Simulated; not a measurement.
# O8La5, a composed functional: a self-consistent calculation at fixed positions

Program: an electronic-structure code (development build), plane waves with its own PAW datasets. The system is an isolated atom, molecule or cluster in a periodic box.

## Input

Lengths are in Å, energies in eV and positions fractional. Keys for the starting density, mixing and convergence are left out.

```yaml
crystal:
  lattice:
    - [14.854786, 0.0, 0.0]
    - [0.0, 12.568951, 0.0]
    - [0.0, 0.0, 13.133915]
  atoms:
    - { symbol: O, position: [0.505539642, 0.504699228, 0.534590461] }
    - { symbol: La, position: [0.652571224, 0.490594694, 0.475561654] }
    - { symbol: La, position: [0.390270236, 0.417689616, 0.450100531] }
    - { symbol: La, position: [0.507509215, 0.466056942, 0.694292437] }
    - { symbol: O, position: [0.397079437, 0.358190947, 0.616173031] }
    - { symbol: La, position: [0.473798085, 0.690171575, 0.493052047] }
    - { symbol: O, position: [0.615498721, 0.661266523, 0.43487134] }
    - { symbol: O, position: [0.648216889, 0.451895435, 0.64174692] }
    - { symbol: O, position: [0.355051344, 0.576361032, 0.407797156] }
    - { symbol: La, position: [0.6186087, 0.715333763, 0.27242114] }
    - { symbol: O, position: [0.759137835, 0.592138591, 0.542801097] }
    - { symbol: O, position: [0.538170561, 0.284666237, 0.72757886] }
    - { symbol: O, position: [0.240862165, 0.420968324, 0.506613195] }
kpoints:
  mp_grid: { grid: [1, 1, 1], shift: [0.0, 0.0, 0.0] }
magnetization:
  spin_polarized: false
scf:
  occupations: { method: fermi_dirac }
  lower_state_search: "off"
hamiltonian:
  pseudopotentials: { kind: paw }
  xc:
    exchange: { pbe: { weight: 1.0, kappa: 0.593, mu: 0.2364 } }
    correlation: pbesol
total_charge: 1
basis:
  ecutwfc: 420
```

## Result

- Free energy: -35894.2621 eV per cell, -2761.0971 eV per atom (its zero depends on the PAW datasets)
- Energy extrapolated to zero smearing: -35893.8931 eV per cell
- Valence electrons: 102
- k-points at the start of the run: 1
- Spin: not polarised

Electrons near each atom are the smooth valence density's integral over a sphere (radii in Å: O 0.95, La 1.40). The spheres may overlap, only waves up to 11 Å⁻¹ are summed, and the values aren't ionic charges.

| Atom | Electrons |
|---|---|
| O 1 | 5.77 |
| La 2 | 8.47 |
| La 3 | 8.46 |
| La 4 | 8.46 |
| O 5 | 5.45 |
| La 6 | 8.21 |
| O 7 | 5.67 |
| O 8 | 5.55 |
| O 9 | 5.53 |
| La 10 | 8.17 |
| O 11 | 5.37 |
| O 12 | 5.28 |
| O 13 | 5.28 |

Long-wave Fourier components of the smooth valence density, as its integral over the cell times exp(-iG·r), in electrons:

| h k l | d, Å | Re | Im |
|---|---|---|---|
| 1 0 0 | 14.855 | -68.6 | 9.41 |
| 0 0 1 | 13.134 | -72.2 | 7.23 |
| 0 1 0 | 12.569 | -70.3 | 6.99 |
| 1 0 1 | 9.839 | 44.6 | -9.47 |
| 1 0 -1 | 9.839 | 45.5 | 6.02 |
| 1 1 0 | 9.595 | 30.1 | -8.51 |
| 1 -1 0 | 9.595 | 59.2 | 0.11 |
| 0 1 1 | 9.081 | 77.3 | -16.0 |
| 0 1 -1 | 9.081 | 31.0 | 2.82 |
| 1 1 1 | 7.748 | -36.2 | 21.7 |
| 1 1 -1 | 7.748 | -7.56 | -6.87 |
| 1 -1 1 | 7.748 | -18.6 | -1.93 |
| 1 -1 -1 | 7.748 | -65.7 | -6.18 |
| 2 0 0 | 7.427 | 14.8 | -9.58 |

This state isn't known to be the ground state.
